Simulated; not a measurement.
# Nd3Au3Sn2, a composed functional: a self-consistent calculation at fixed positions

Program: an electronic-structure code (development build), plane waves with its own PAW datasets. The cell is a known structure type with other elements put in, at an estimated volume. It was generated, and needn't be a real material.

## Input

Lengths are in Å, energies in eV and positions fractional. Keys for the starting density, mixing and convergence are left out.

```yaml
crystal:
  lattice:
    - [5.906686, 0.0, 0.0]
    - [-2.953343, 5.115345, 0.0]
    - [-2.953343, 1.705115, 6.836175]
  atoms:
    - { symbol: Nd, position: [0.5, 0.5, 0.5] }
    - { symbol: Au, position: [0.5, 0.0, 0.0] }
    - { symbol: Au, position: [0.0, 0.5, 0.0] }
    - { symbol: Au, position: [0.5, 0.5, 0.0] }
    - { symbol: Sn, position: [0.2423, 0.7577, 0.7269] }
    - { symbol: Sn, position: [0.7577, 0.2423, 0.2731] }
    - { symbol: Nd, position: [0.0807, 0.9193, 0.2421] }
    - { symbol: Nd, position: [0.9193, 0.0807, 0.7579] }
kpoints:
  mp_grid: { grid: [4, 4, 3], shift: [0.0, 0.0, 0.0] }
magnetization:
  spin_polarized: false
scf:
  occupations: { method: fermi_dirac }
  lower_state_search: "off"
hamiltonian:
  pseudopotentials: { kind: paw }
  xc:
    exchange: { pbe: { weight: 1.0, kappa: 0.675, mu: 0.1761 } }
    correlation: pbesol
basis:
  ecutwfc: 420
```

## Result

- Free energy: -73139.4670 eV per cell, -9142.4334 eV per atom (its zero depends on the PAW datasets)
- Energy extrapolated to zero smearing: -73138.4492 eV per cell
- Valence electrons: 127
- k-points at the start of the run: 17
- Spin: not polarised

Electrons near each atom are the smooth valence density's integral over a sphere (radii in Å: Nd 1.40, Au 1.40, Sn 1.40). The spheres may overlap, only waves up to 11 Å⁻¹ are summed, and the values aren't ionic charges.

| Atom | Electrons |
|---|---|
| Nd 1 | 11.44 |
| Au 2 | 18.03 |
| Au 3 | 18.03 |
| Au 4 | 18.03 |
| Sn 5 | 12.61 |
| Sn 6 | 12.61 |
| Nd 7 | 11.52 |
| Nd 8 | 11.52 |

Long-wave Fourier components of the smooth valence density, as its integral over the cell times exp(-iG·r), in electrons:

| h k l | d, Å | Re | Im |
|---|---|---|---|
| 0 0 1 | 6.836 | 37.4 | 0.00 |
| 0 1 0 | 4.963 | -6.97 | 0.00 |
| 1 0 0 | 4.963 | -6.97 | 0.00 |
| 1 -1 -1 | 4.963 | -6.97 | 0.00 |
| 0 1 1 | 4.577 | -16.9 | 0.00 |
| 1 0 -1 | 4.577 | -16.9 | 0.00 |
| 1 -1 0 | 4.577 | -16.9 | 0.00 |
| 1 0 1 | 3.621 | 5.94 | 0.00 |
| 0 1 -1 | 3.621 | 5.94 | 0.00 |
| 1 -1 -2 | 3.621 | 5.94 | 0.00 |
| 0 0 2 | 3.418 | 14.2 | 0.00 |
| 0 1 2 | 3.200 | -26.6 | 0.00 |
| 1 -1 1 | 3.200 | -26.6 | 0.00 |
| 1 0 -2 | 3.200 | -26.6 | 0.00 |

This state isn't known to be the ground state.
